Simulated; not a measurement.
# Cd2, PBE: a self-consistent calculation at fixed positions

Program: an electronic-structure code (development build), plane waves with its own PAW datasets. The cell is a known structure type with other elements put in, then strained and with its atoms displaced. It was generated, and needn't be a real material.

## Input

Lengths are in Å, energies in eV and positions fractional. Keys for the starting density, mixing and convergence are left out.

```yaml
crystal:
  lattice:
    - [1.863516, 3.215113, 0.010951]
    - [-1.881424, 3.225452, 0.009858]
    - [0.001775, 0.019507, 6.061927]
  atoms:
    - { symbol: Cd, position: [0.385268, 0.126578, 0.180523] }
    - { symbol: Cd, position: [0.625153, 0.723408, 0.839916] }
kpoints:
  mp_grid: { grid: [6, 6, 3], shift: [0.0, 0.0, 0.5] }
magnetization:
  spin_polarized: false
scf:
  occupations: { method: methfessel_paxton, width: 0.1758 }
  lower_state_search: "off"
hamiltonian:
  pseudopotentials: { kind: paw }
  xc: pbe
basis:
  ecutwfc: 420
```

## Result

- Free energy: -16507.6280 eV per cell, -8253.8140 eV per atom (its zero depends on the PAW datasets)
- Energy extrapolated to zero smearing: -16507.6282 eV per cell
- Valence electrons: 40
- k-points at the start of the run: 56
- Spin: not polarised

Electrons near each atom are the smooth valence density's integral over a sphere (radii in Å: Cd 1.40). The spheres may overlap, only waves up to 11 Å⁻¹ are summed, and the values aren't ionic charges.

| Atom | Electrons |
|---|---|
| Cd 1 | 18.70 |
| Cd 2 | 18.70 |

Long-wave Fourier components of the smooth valence density, as its integral over the cell times exp(-iG·r), in electrons:

| h k l | d, Å | Re | Im |
|---|---|---|---|
| 0 0 1 | 6.062 | 17.1 | -1.10 |
| 0 1 0 | 3.245 | 7.53 | 3.84 |
| 1 0 0 | 3.230 | -20.5 | 0.67 |
| 1 1 0 | 3.220 | -22.2 | -10.4 |
| 0 0 2 | 3.031 | -14.4 | 1.85 |
| 0 1 1 | 2.864 | -16.5 | -7.12 |
| 0 1 -1 | 2.858 | 21.9 | 13.0 |
| 1 0 1 | 2.855 | -24.6 | 2.39 |
| 1 1 1 | 2.852 | 0.22 | 0.09 |
| 1 0 -1 | 2.846 | 6.40 | 0.20 |
| 1 1 -1 | 2.836 | -19.3 | -10.6 |
| 0 1 2 | 2.218 | -18.9 | -6.76 |
| 1 0 2 | 2.214 | -3.81 | 0.62 |
| 1 1 2 | 2.214 | 17.5 | 5.60 |

This state isn't known to be the ground state.
